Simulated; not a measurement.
# Tm2Ga6, r2SCAN +U: a self-consistent calculation at fixed positions

Program: an electronic-structure code (development build), plane waves with its own PAW datasets. The cell matches entry 1522288 of the Crystallography Open Database, at 1.042 times its volume per atom.

## Input

Lengths are in Å, energies in eV and positions fractional. Keys for the starting density, mixing and convergence are left out.

```yaml
crystal:
  lattice:
    - [4.2456271, 0.0, 0.0]
    - [0.0, 8.4912542, 0.0]
    - [0.0, 0.0, 4.2456271]
  atoms:
    - { symbol: Tm, position: [0.0, 0.0, 0.0], spin: 2.0 }
    - { symbol: Tm, position: [0.0, 0.5, 0.0], spin: -2.0 }
    - { symbol: Ga, position: [0.0, 0.25, 0.5], spin: 0.0 }
    - { symbol: Ga, position: [0.0, 0.75, 0.5], spin: 0.0 }
    - { symbol: Ga, position: [0.5, 0.0, 0.5], spin: 0.0 }
    - { symbol: Ga, position: [0.5, 0.5, 0.5], spin: 0.0 }
    - { symbol: Ga, position: [0.5, 0.25, 0.0], spin: 0.0 }
    - { symbol: Ga, position: [0.5, 0.75, 0.0], spin: 0.0 }
kpoints:
  mp_grid: { grid: [4, 2, 4], shift: [0.0, 0.0, 0.0] }
magnetization:
  spin_polarized: true
scf:
  occupations: { method: fermi_dirac }
hamiltonian:
  pseudopotentials: { kind: paw }
  xc: r2scan
  hubbard:
    projectors: all-electron-ortho-atomic
    sites: [{ species: Tm, l: f, u_eff: 5.25 }]
basis:
  ecutwfc: 500
```

## Result

- Free energy: -48590.5765 eV per cell, -6073.8221 eV per atom (its zero depends on the PAW datasets)
- Energy extrapolated to zero smearing: -48590.5267 eV per cell
- Valence electrons: 124
- k-points at the start of the run: 20 (the crystal's symmetry wasn't imposed)
- Spin: collinear
- Total spin moment of the cell: about 0.0 μB

Electrons near each atom are the smooth valence density's integral over a sphere (radii in Å: Tm 1.40, Ga 1.40). The spheres may overlap, only waves up to 11 Å⁻¹ are summed, and the values aren't ionic charges. The spin moments are the program's own, from other spheres that don't overlap.

| Atom | Electrons | Spin moment, μB |
|---|---|---|
| Tm 1 | 20.70 | 2.03 |
| Tm 2 | 20.70 | -2.03 |
| Ga 3 | 11.91 | 0.00 |
| Ga 4 | 11.91 | 0.00 |
| Ga 5 | 11.91 | 0.00 |
| Ga 6 | 11.91 | 0.00 |
| Ga 7 | 11.91 | 0.00 |
| Ga 8 | 11.91 | 0.00 |

Long-wave Fourier components of the smooth valence density, as its integral over the cell times exp(-iG·r), in electrons:

| h k l | d, Å | Re | Im |
|---|---|---|---|
| 0 0 1 | 4.246 | 15.6 | 0.00 |
| 0 2 0 | 4.246 | 15.6 | 0.00 |
| 1 0 0 | 4.246 | 15.6 | 0.00 |
| 0 2 1 | 3.002 | 12.8 | 0.00 |
| 0 2 -1 | 3.002 | 12.8 | 0.00 |
| 1 0 1 | 3.002 | 12.8 | 0.00 |
| 1 0 -1 | 3.002 | 12.8 | 0.00 |
| 1 2 0 | 3.002 | 12.8 | 0.00 |
| 1 -2 0 | 3.002 | 12.8 | 0.00 |
| 1 2 1 | 2.451 | 75.2 | 0.00 |
| 1 2 -1 | 2.451 | 75.2 | 0.00 |
| 1 -2 1 | 2.451 | 75.2 | 0.00 |
| 1 -2 -1 | 2.451 | 75.2 | 0.00 |
| 0 0 2 | 2.123 | 67.5 | 0.00 |

This state isn't known to be the ground state. An open f shell has many self-consistent states, and a run often ends in a higher one.
